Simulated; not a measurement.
# Br2Li2O4H7, a composed functional: a self-consistent calculation at fixed positions

Program: an electronic-structure code (development build), plane waves with its own PAW datasets. The cell is a crystal's, with a point defect. It was generated, and needn't be a real material.

## Input

Lengths are in Å, energies in eV and positions fractional. Keys for the starting density, mixing and convergence are left out.

```yaml
crystal:
  lattice:
    - [5.542833, -0.006604, 0.125636]
    - [2.759903, 5.972326, 0.085787]
    - [1.059813, 2.807568, 5.883133]
  atoms:
    - { symbol: Br, position: [0.251955, 0.11503, 0.233793] }
    - { symbol: Br, position: [0.751022, 0.870168, 0.771499] }
    - { symbol: Li, position: [0.304954, 0.381919, 0.48859] }
    - { symbol: Li, position: [0.687516, 0.629584, 0.509095] }
    - { symbol: O, position: [0.98292, 0.722769, 0.299627] }
    - { symbol: O, position: [0.016459, 0.288968, 0.698479] }
    - { symbol: O, position: [0.610376, 0.480236, 0.291987] }
    - { symbol: O, position: [0.38887, 0.511325, 0.710229] }
    - { symbol: H, position: [0.977219, 0.868237, 0.310198] }
    - { symbol: H, position: [0.028201, 0.124182, 0.694166] }
    - { symbol: H, position: [0.80312, 0.372123, 0.30567] }
    - { symbol: H, position: [0.587534, 0.620985, 0.136499] }
    - { symbol: H, position: [0.412522, 0.38806, 0.859201] }
    - { symbol: H, position: [0.962311, 0.783343, 0.125573] }
    - { symbol: H, position: [0.034858, 0.233039, 0.862547] }
kpoints:
  mp_grid: { grid: [4, 4, 3], shift: [0.5, 0.5, 0.0] }
magnetization:
  spin_polarized: false
scf:
  occupations: { method: cold, width: 0.1535 }
  lower_state_search: "off"
hamiltonian:
  pseudopotentials: { kind: paw }
  xc: { exchange: slater, correlation: lyp }
basis:
  ecutwfc: 420
```

## Result

- Free energy: -8008.1119 eV per cell, -533.8741 eV per atom (its zero depends on the PAW datasets)
- Energy extrapolated to zero smearing: -8008.1271 eV per cell
- Valence electrons: 51
- k-points at the start of the run: 24
- Spin: not polarised

Electrons near each atom are the smooth valence density's integral over a sphere (radii in Å: Br 1.40, Li 1.40, O 0.95, H 0.66). The spheres may overlap, only waves up to 11 Å⁻¹ are summed, and the values aren't ionic charges.

| Atom | Electrons |
|---|---|
| Br 1 | 5.97 |
| Br 2 | 5.88 |
| Li 3 | 2.98 |
| Li 4 | 2.91 |
| O 5 | 5.90 |
| O 6 | 5.87 |
| O 7 | 5.91 |
| O 8 | 5.65 |
| H 9 | 1.00 |
| H 10 | 0.79 |
| H 11 | 0.96 |
| H 12 | 0.96 |
| H 13 | 1.15 |
| H 14 | 0.86 |
| H 15 | 1.00 |

Long-wave Fourier components of the smooth valence density, as its integral over the cell times exp(-iG·r), in electrons:

| h k l | d, Å | Re | Im |
|---|---|---|---|
| 0 0 1 | 5.847 | -8.79 | -0.72 |
| 0 1 0 | 5.378 | -9.56 | -0.24 |
| 0 1 1 | 5.263 | 11.1 | -0.07 |
| 1 0 0 | 5.034 | 2.48 | 0.54 |
| 1 1 0 | 4.681 | -1.61 | -0.45 |
| 1 1 1 | 4.546 | -2.74 | -0.68 |
| 1 0 -1 | 3.849 | -0.41 | 0.10 |
| 1 0 1 | 3.782 | 0.43 | -0.11 |
| 0 1 -1 | 3.305 | 1.01 | 0.51 |
| 1 2 1 | 3.228 | 1.56 | 0.98 |
| 0 1 2 | 3.225 | -2.00 | 0.30 |
| 1 1 -1 | 3.140 | 0.25 | 0.93 |
| 1 -1 0 | 3.125 | 14.9 | -0.46 |
| 1 -1 -1 | 3.120 | 17.1 | -0.45 |

This state isn't known to be the ground state.
